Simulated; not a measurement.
# Y4Fe2InSn4, PBE: a self-consistent calculation at fixed positions

Program: an electronic-structure code (development build), plane waves with its own PAW datasets. The cell is a known structure type with other elements put in, then strained and with its atoms displaced. It was generated, and needn't be a real material.

## Input

Lengths are in Å, energies in eV and positions fractional. Keys for the starting density, mixing and convergence are left out.

```yaml
crystal:
  lattice:
    - [-0.108823, 4.388969, -0.005293]
    - [8.310005, -2.39565, -0.006469]
    - [2.197223, -0.044896, -7.226705]
  atoms:
    - { symbol: "Y", position: [0.360411, 0.69802, 0.934652] }
    - { symbol: "Y", position: [0.62474, 0.299886, 0.06031] }
    - { symbol: "Y", position: [0.607692, 0.196817, 0.652441] }
    - { symbol: "Y", position: [0.464132, 0.828648, 0.33465] }
    - { symbol: Fe, position: [0.241794, 0.428089, 0.332802] }
    - { symbol: Fe, position: [0.721801, 0.549313, 0.654904] }
    - { symbol: In, position: [0.999307, 0.002417, 0.004384] }
    - { symbol: Sn, position: [0.077454, 0.116869, 0.337888] }
    - { symbol: Sn, position: [0.883845, 0.851842, 0.635728] }
    - { symbol: Sn, position: [0.211792, 0.403679, 0.735021] }
    - { symbol: Sn, position: [0.806168, 0.573309, 0.288144] }
kpoints:
  mp_grid: { grid: [4, 3, 3], shift: [0.0, 0.0, 0.5] }
magnetization:
  spin_polarized: false
scf:
  occupations: { method: gaussian, width: 0.211 }
  lower_state_search: "off"
hamiltonian:
  pseudopotentials: { kind: paw }
  xc: pbe
basis:
  ecutwfc: 420
```

## Result

- Free energy: -54053.0219 eV per cell, -4913.9111 eV per atom (its zero depends on the PAW datasets)
- Energy extrapolated to zero smearing: -54052.9227 eV per cell
- Valence electrons: 145
- k-points at the start of the run: 19
- Spin: not polarised

Electrons near each atom are the smooth valence density's integral over a sphere (radii in Å: Y 1.40, Fe 1.40, In 1.40, Sn 1.40). The spheres may overlap, only waves up to 11 Å⁻¹ are summed, and the values aren't ionic charges.

| Atom | Electrons |
|---|---|
| Y 1 | 8.81 |
| Y 2 | 8.87 |
| Y 3 | 8.87 |
| Y 4 | 8.90 |
| Fe 5 | 15.68 |
| Fe 6 | 15.93 |
| In 7 | 11.50 |
| Sn 8 | 12.52 |
| Sn 9 | 12.51 |
| Sn 10 | 12.63 |
| Sn 11 | 12.50 |

Long-wave Fourier components of the smooth valence density, as its integral over the cell times exp(-iG·r), in electrons:

| h k l | d, Å | Re | Im |
|---|---|---|---|
| 0 1 0 | 7.889 | -19.5 | -2.75 |
| 0 0 1 | 7.224 | -16.1 | -2.03 |
| 0 1 1 | 6.326 | 6.44 | -4.98 |
| 0 1 -1 | 4.690 | 15.1 | 1.61 |
| 1 -1 0 | 4.278 | 28.5 | 1.89 |
| 1 0 0 | 4.174 | 8.46 | 4.05 |
| 0 2 1 | 3.986 | -12.3 | -6.89 |
| 0 2 0 | 3.945 | 15.7 | 4.83 |
| 1 -1 -1 | 3.811 | -16.7 | 0.42 |
| 1 0 1 | 3.745 | -15.3 | -9.91 |
| 0 1 2 | 3.721 | 25.0 | 3.42 |
| 0 0 2 | 3.612 | -22.0 | 0.14 |
| 1 -1 1 | 3.563 | -1.39 | 2.19 |
| 1 0 -1 | 3.496 | 10.7 | -1.51 |

This state isn't known to be the ground state.
